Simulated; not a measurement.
# Pd2Na2Se2, a composed functional: a self-consistent calculation at fixed positions

Program: an electronic-structure code (development build), plane waves with its own PAW datasets. The cell is a known structure type with other elements put in, at an estimated volume. It was generated, and needn't be a real material.

## Input

Lengths are in Å, energies in eV and positions fractional. Keys for the starting density, mixing and convergence are left out.

```yaml
crystal:
  lattice:
    - [4.2536, 0.0, 0.0]
    - [0.0, 4.2536, 0.0]
    - [0.0, 0.0, 6.904817]
  atoms:
    - { symbol: Pd, position: [0.75, 0.25, 0.5] }
    - { symbol: Pd, position: [0.25, 0.75, 0.5] }
    - { symbol: Na, position: [0.25, 0.25, 0.166] }
    - { symbol: Na, position: [0.75, 0.75, 0.834] }
    - { symbol: Se, position: [0.25, 0.25, 0.723] }
    - { symbol: Se, position: [0.75, 0.75, 0.277] }
kpoints:
  mp_grid: { grid: [4, 4, 3], shift: [0.0, 0.0, 0.0] }
magnetization:
  spin_polarized: false
scf:
  occupations: { method: gaussian, width: 0.2559 }
  lower_state_search: "off"
hamiltonian:
  pseudopotentials: { kind: paw }
  xc:
    exchange: { pbe: { weight: 1.0, kappa: 1.273, mu: 0.1983 } }
    correlation: pbe
basis:
  ecutwfc: 420
```

## Result

- Free energy: -27820.9868 eV per cell, -4636.8311 eV per atom (its zero depends on the PAW datasets)
- Energy extrapolated to zero smearing: -27820.8963 eV per cell
- Valence electrons: 86
- k-points at the start of the run: 12
- Spin: not polarised

Electrons near each atom are the smooth valence density's integral over a sphere (radii in Å: Pd 1.40, Na 1.40, Se 1.40). The spheres may overlap, only waves up to 11 Å⁻¹ are summed, and the values aren't ionic charges.

| Atom | Electrons |
|---|---|
| Pd 1 | 17.28 |
| Pd 2 | 17.28 |
| Na 3 | 8.26 |
| Na 4 | 8.26 |
| Se 5 | 15.06 |
| Se 6 | 15.06 |

Long-wave Fourier components of the smooth valence density, as its integral over the cell times exp(-iG·r), in electrons:

| h k l | d, Å | Re | Im |
|---|---|---|---|
| 0 0 1 | 6.905 | -29.6 | 0.00 |
| 0 1 1 | 3.622 | 11.6 | 0.00 |
| 0 1 -1 | 3.622 | -11.6 | 0.00 |
| 1 0 1 | 3.622 | 11.6 | 0.00 |
| 1 0 -1 | 3.622 | -11.6 | 0.00 |
| 0 0 2 | 3.452 | -3.53 | 0.00 |
| 1 1 0 | 3.008 | -11.7 | 0.00 |
| 1 -1 0 | 3.008 | 11.7 | 0.00 |
| 1 1 1 | 2.757 | -24.8 | 0.00 |
| 1 1 -1 | 2.757 | -24.8 | 0.00 |
| 1 -1 1 | 2.757 | 24.8 | 0.00 |
| 1 -1 -1 | 2.757 | 24.8 | 0.00 |
| 0 1 2 | 2.681 | -17.5 | 0.00 |
| 0 1 -2 | 2.681 | 17.5 | 0.00 |

This state isn't known to be the ground state.
